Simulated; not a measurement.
# In2, PBE: a self-consistent calculation at fixed positions

Program: an electronic-structure code (development build), plane waves with its own PAW datasets. The system is an isolated atom, molecule or cluster in a periodic box.

## Input

Lengths are in Å, energies in eV and positions fractional. Keys for the starting density, mixing and convergence are left out.

```yaml
crystal:
  lattice:
    - [6.336057, 0.0, 0.0]
    - [0.0, 10.77823, 0.0]
    - [0.0, 0.0, 9.017584]
  atoms:
    - { symbol: In, position: [0.952823, 0.539362, 0.182569] }
    - { symbol: In, position: [0.916302, 0.272315, 0.169276] }
kpoints:
  mp_grid: { grid: [1, 1, 1], shift: [0.0, 0.0, 0.0] }
magnetization:
  spin_polarized: false
scf:
  occupations: { method: fermi_dirac }
  lower_state_search: "off"
hamiltonian:
  pseudopotentials: { kind: paw }
  xc: pbe
basis:
  ecutwfc: 420
```

## Result

- Free energy: -11192.3754 eV per cell, -5596.1877 eV per atom (its zero depends on the PAW datasets)
- Energy extrapolated to zero smearing: -11192.2153 eV per cell
- Valence electrons: 26
- k-points at the start of the run: 1
- Spin: not polarised

Electrons near each atom are the smooth valence density's integral over a sphere (radii in Å: In 1.40). The spheres may overlap, only waves up to 11 Å⁻¹ are summed, and the values aren't ionic charges.

| Atom | Electrons |
|---|---|
| In 1 | 11.30 |
| In 2 | 11.30 |

Long-wave Fourier components of the smooth valence density, as its integral over the cell times exp(-iG·r), in electrons:

| h k l | d, Å | Re | Im |
|---|---|---|---|
| 0 1 0 | 10.778 | -13.5 | -9.10 |
| 0 0 1 | 9.018 | 10.8 | -21.4 |
| 0 1 1 | 6.916 | -12.6 | 7.09 |
| 0 1 -1 | 6.916 | 2.00 | -15.7 |
| 1 0 0 | 6.336 | 20.6 | 8.96 |
| 1 1 0 | 5.462 | -6.68 | -10.5 |
| 1 -1 0 | 5.462 | -15.9 | 2.89 |
| 0 2 0 | 5.389 | -0.85 | -2.07 |
| 1 0 1 | 5.184 | 16.0 | -13.3 |
| 1 0 -1 | 5.184 | 1.14 | 21.0 |
| 1 1 1 | 4.672 | -10.9 | 1.12 |
| 1 1 -1 | 4.672 | 6.30 | -10.6 |
| 1 -1 1 | 4.672 | -4.40 | 15.0 |
| 1 -1 -1 | 4.672 | -8.75 | -11.6 |

This state isn't known to be the ground state.
